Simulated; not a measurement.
# SrMg, PBE0: a self-consistent calculation at fixed positions

Program: an electronic-structure code (development build), plane waves with its own PAW datasets. The cell matches entry 1522615 of the Crystallography Open Database, at 1.003 times its volume per atom.

## Input

Lengths are in Å, energies in eV and positions fractional. Keys for the starting density, mixing and convergence are left out.

```yaml
crystal:
  lattice:
    - [3.912343, 0.0, 0.0]
    - [0.0, 3.912343, 0.0]
    - [0.0, 0.0, 3.912343]
  atoms:
    - { symbol: Sr, position: [0.5, 0.5, 0.5] }
    - { symbol: Mg, position: [0.0, 0.0, 0.0] }
kpoints:
  mp_grid: { grid: [3, 3, 3], shift: [0, 0, 0] }
magnetization:
  spin_polarized: false
scf:
  occupations: { method: fermi_dirac }
hamiltonian:
  pseudopotentials: { kind: paw }
  xc: pbe0
basis:
  ecutwfc: 420
```

## Result

The hybrid ran on the mesh above. Its free energy and density were then corrected to a 5×5×5 mesh, by adding the change that a PBE run showed between the two meshes.

- Free energy: -5470.4180 eV per cell, -2735.2090 eV per atom (its zero depends on the PAW datasets)
- Valence electrons: 20
- k-points at the start of the run: 4
- Spin: not polarised

Electrons near each atom are the smooth valence density's integral over a sphere (radii in Å: Sr 1.40, Mg 1.40). The spheres may overlap, only waves up to 11 Å⁻¹ are summed, and the values aren't ionic charges.

| Atom | Electrons |
|---|---|
| Sr 1 | 8.07 |
| Mg 2 | 8.92 |

Long-wave Fourier components of the smooth valence density, as its integral over the cell times exp(-iG·r), in electrons:

| h k l | d, Å | Re | Im |
|---|---|---|---|
| 0 0 1 | 3.912 | 1.94 | 0.00 |
| 0 1 0 | 3.912 | 1.94 | 0.00 |
| 1 0 0 | 3.912 | 1.94 | 0.00 |
| 0 1 1 | 2.766 | 10.9 | 0.00 |
| 0 1 -1 | 2.766 | 10.9 | 0.00 |
| 1 0 1 | 2.766 | 10.9 | 0.00 |
| 1 0 -1 | 2.766 | 10.9 | 0.00 |
| 1 1 0 | 2.766 | 10.9 | 0.00 |
| 1 -1 0 | 2.766 | 10.9 | 0.00 |
| 1 1 1 | 2.259 | 3.04 | 0.00 |
| 1 1 -1 | 2.259 | 3.04 | 0.00 |
| 1 -1 1 | 2.259 | 3.04 | 0.00 |
| 1 -1 -1 | 2.259 | 3.04 | 0.00 |
| 0 0 2 | 1.956 | 7.89 | 0.00 |

A later search on this cell and these settings reached a state 22 meV per atom lower, so the state above isn't the ground state.
